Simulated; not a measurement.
# Hg2Cs4S4, HSE06: a self-consistent calculation at fixed positions

Program: an electronic-structure code (development build), plane waves with its own PAW datasets. The cell is a known structure type with other elements put in, at an estimated volume. It was generated, and needn't be a real material.

## Input

Lengths are in Å, energies in eV and positions fractional. Keys for the starting density, mixing and convergence are left out.

```yaml
crystal:
  lattice:
    - [7.995034, 0.0, 0.0]
    - [0.0, 10.090569, 0.0]
    - [0.0, 0.0, 4.601914]
  atoms:
    - { symbol: Hg, position: [0.5, 0.5, 0.0] }
    - { symbol: Hg, position: [0.0, 0.0, 0.0] }
    - { symbol: Cs, position: [0.39222, 0.83311, 0.5] }
    - { symbol: Cs, position: [0.60778, 0.16689, 0.5] }
    - { symbol: Cs, position: [0.89222, 0.66689, 0.5] }
    - { symbol: Cs, position: [0.10778, 0.33311, 0.5] }
    - { symbol: S, position: [0.23025, 0.59445, 0.0] }
    - { symbol: S, position: [0.76975, 0.40555, 0.0] }
    - { symbol: S, position: [0.73025, 0.90555, 0.0] }
    - { symbol: S, position: [0.26975, 0.09445, 0.0] }
kpoints:
  mp_grid: { grid: [2, 1, 3], shift: [0, 0, 0] }
magnetization:
  spin_polarized: false
scf:
  occupations: { method: fermi_dirac }
hamiltonian:
  pseudopotentials: { kind: paw }
  xc: hse06
basis:
  ecutwfc: 420
```

## Result

The hybrid ran on the mesh above. Its free energy and density were then corrected to a 3×2×4 mesh, by adding the change that a PBE run showed between the two meshes.

- Free energy: -53955.7326 eV per cell, -5395.5733 eV per atom (its zero depends on the PAW datasets)
- Valence electrons: 100
- k-points at the start of the run: 4
- Spin: not polarised

Electrons near each atom are the smooth valence density's integral over a sphere (radii in Å: Hg 1.40, Cs 1.40, S 1.32). The spheres may overlap, only waves up to 11 Å⁻¹ are summed, and the values aren't ionic charges.

| Atom | Electrons |
|---|---|
| Hg 1 | 18.68 |
| Hg 2 | 18.68 |
| Cs 3 | 6.70 |
| Cs 4 | 6.70 |
| Cs 5 | 6.70 |
| Cs 6 | 6.70 |
| S 7 | 5.30 |
| S 8 | 5.30 |
| S 9 | 5.30 |
| S 10 | 5.30 |

Long-wave Fourier components of the smooth valence density, as its integral over the cell times exp(-iG·r), in electrons:

| h k l | d, Å | Re | Im |
|---|---|---|---|
| 1 1 0 | 6.266 | 22.6 | 0.00 |
| 1 -1 0 | 6.266 | 22.6 | 0.00 |
| 0 2 0 | 5.045 | 28.6 | 0.00 |
| 0 0 1 | 4.602 | 28.2 | 0.00 |
| 1 2 0 | 4.267 | -4.69 | 0.00 |
| 1 -2 0 | 4.267 | 4.69 | 0.00 |
| 2 0 0 | 3.998 | 18.4 | 0.00 |
| 2 1 0 | 3.716 | -12.8 | 0.00 |
| 2 -1 0 | 3.716 | 12.8 | 0.00 |
| 1 1 1 | 3.709 | 34.1 | 0.00 |
| 1 1 -1 | 3.709 | 34.1 | 0.00 |
| 1 -1 1 | 3.709 | 34.1 | 0.00 |
| 1 -1 -1 | 3.709 | 34.1 | 0.00 |
| 0 2 1 | 3.400 | 39.7 | 0.00 |

This state isn't known to be the ground state.
